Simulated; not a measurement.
# Pd2H6Eu2, PBE: a self-consistent calculation at fixed positions

Program: an electronic-structure code (development build), plane waves with its own PAW datasets. The cell is strained, with displaced atoms. It was generated, and needn't be a real material.

## Input

Lengths are in Å, energies in eV and positions fractional. Keys for the starting density, mixing and convergence are left out.

```yaml
crystal:
  lattice:
    - [3.685353, -0.023169, -3.703675]
    - [-0.026589, 3.752683, -0.00342]
    - [3.702481, -0.03001, 3.720804]
  atoms:
    - { symbol: Pd, position: [0.999692, 0.975384, 0.013723] }
    - { symbol: Pd, position: [0.507051, 0.991821, 0.511298] }
    - { symbol: H, position: [0.228061, 0.010577, 0.269032] }
    - { symbol: H, position: [0.756114, 0.017194, 0.733457] }
    - { symbol: H, position: [0.985248, 0.503776, 0.995169] }
    - { symbol: H, position: [0.484288, 0.514822, 0.492173] }
    - { symbol: H, position: [0.241889, 0.006181, 0.747058] }
    - { symbol: H, position: [0.740282, 0.009696, 0.257791] }
    - { symbol: Eu, position: [0.987772, 0.530335, 0.502286] }
    - { symbol: Eu, position: [0.496408, 0.502883, 0.018268] }
kpoints:
  mp_grid: { grid: [4, 5, 4], shift: [0.5, 0.5, 0.0] }
magnetization:
  spin_polarized: false
scf:
  occupations: { method: fermi_dirac }
  lower_state_search: "off"
hamiltonian:
  pseudopotentials: { kind: paw }
  xc: pbe
basis:
  ecutwfc: 420
```

## Result

- Free energy: -31565.5804 eV per cell, -3156.5580 eV per atom (its zero depends on the PAW datasets)
- Energy extrapolated to zero smearing: -31564.7834 eV per cell
- Valence electrons: 76
- k-points at the start of the run: 40
- Spin: not polarised

Electrons near each atom are the smooth valence density's integral over a sphere (radii in Å: Pd 1.40, H 0.66, Eu 1.40). The spheres may overlap, only waves up to 11 Å⁻¹ are summed, and the values aren't ionic charges.

| Atom | Electrons |
|---|---|
| Pd 1 | 17.61 |
| Pd 2 | 17.66 |
| H 3 | 0.66 |
| H 4 | 0.67 |
| H 5 | 0.66 |
| H 6 | 0.66 |
| H 7 | 0.65 |
| H 8 | 0.67 |
| Eu 9 | 14.81 |
| Eu 10 | 14.78 |

Long-wave Fourier components of the smooth valence density, as its integral over the cell times exp(-iG·r), in electrons:

| h k l | d, Å | Re | Im |
|---|---|---|---|
| 0 0 1 | 5.249 | -0.37 | -1.63 |
| 1 0 0 | 5.225 | 0.14 | 1.46 |
| 0 1 0 | 3.752 | 5.70 | 5.08 |
| 1 0 -1 | 3.712 | 5.75 | -1.00 |
| 1 0 1 | 3.694 | 5.59 | -2.14 |
| 0 1 -1 | 3.069 | -0.58 | -1.35 |
| 1 -1 0 | 3.061 | 0.33 | -2.82 |
| 0 1 1 | 3.036 | -0.33 | 0.34 |
| 1 1 0 | 3.035 | 0.08 | 2.87 |
| 1 -1 1 | 2.651 | 36.1 | -3.03 |
| 1 1 -1 | 2.641 | 36.2 | 3.45 |
| 1 -1 -1 | 2.637 | 36.1 | 2.60 |
| 0 0 2 | 2.624 | 36.0 | -5.27 |
| 1 1 1 | 2.614 | 36.1 | -1.99 |

This state isn't known to be the ground state.
